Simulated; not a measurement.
# K2CuO2, ωPBEh: a self-consistent calculation at fixed positions

Program: an electronic-structure code (development build), plane waves with its own PAW datasets. The cell is a known structure type with other elements put in, at an estimated volume. It was generated, and needn't be a real material.

## Input

Lengths are in Å, energies in eV and positions fractional. Keys for the starting density, mixing and convergence are left out.

```yaml
crystal:
  lattice:
    - [0.0, 4.02138, 0.0]
    - [4.02138, 0.0, 0.0]
    - [2.01069, 2.01069, -6.530572]
  atoms:
    - { symbol: K, position: [0.6574, 0.6574, 0.6852] }
    - { symbol: K, position: [0.3426, 0.3426, 0.3148] }
    - { symbol: Cu, position: [0.0, 0.0, 0.0], spin: 1.0 }
    - { symbol: O, position: [0.8686, 0.8686, 0.2628] }
    - { symbol: O, position: [0.1314, 0.1314, 0.7372] }
kpoints:
  mp_grid: { grid: [3, 3, 2], shift: [0, 0, 0] }
magnetization:
  spin_polarized: true
scf:
  occupations: { method: methfessel_paxton, width: 0.0328 }
hamiltonian:
  pseudopotentials: { kind: paw }
  xc: wpbeh
basis:
  ecutwfc: 420
```

## Result

The hybrid ran on the mesh above. Its free energy and density were then corrected to a 5×5×3 mesh, by adding the change that a PBE run showed between the two meshes.

- Free energy: -10838.4329 eV per cell, -2167.6866 eV per atom (its zero depends on the PAW datasets)
- Valence electrons: 49
- k-points at the start of the run: 8
- Spin: collinear
- Total spin moment of the cell: about 1.0 μB

Electrons near each atom are the smooth valence density's integral over a sphere (radii in Å: K 1.40, Cu 1.40, O 0.95). The spheres may overlap, only waves up to 11 Å⁻¹ are summed, and the values aren't ionic charges. The spin moments are the program's own, from other spheres that don't overlap.

| Atom | Electrons | Spin moment, μB |
|---|---|---|
| K 1 | 7.84 | 0.00 |
| K 2 | 7.84 | 0.00 |
| Cu 3 | 19.58 | 0.48 |
| O 4 | 5.63 | 0.24 |
| O 5 | 5.63 | 0.24 |

Long-wave Fourier components of the smooth valence density, as its integral over the cell times exp(-iG·r), in electrons:

| h k l | d, Å | Re | Im |
|---|---|---|---|
| 0 0 1 | 6.531 | 10.7 | 0.00 |
| 0 1 0 | 3.843 | 16.2 | 0.00 |
| 0 1 1 | 3.843 | 16.2 | 0.00 |
| 1 0 0 | 3.843 | 16.2 | 0.00 |
| 1 0 1 | 3.843 | 16.2 | 0.00 |
| 0 0 2 | 3.265 | -2.15 | 0.00 |
| 0 1 2 | 2.954 | 17.1 | 0.00 |
| 0 1 -1 | 2.954 | 17.1 | 0.00 |
| 1 0 2 | 2.954 | 17.1 | 0.00 |
| 1 0 -1 | 2.954 | 17.1 | 0.00 |
| 1 1 1 | 2.844 | 32.3 | 0.00 |
| 1 -1 0 | 2.844 | 32.5 | 0.00 |
| 1 1 0 | 2.607 | 9.27 | 0.00 |
| 1 1 2 | 2.607 | 9.27 | 0.00 |

This state isn't known to be the ground state.
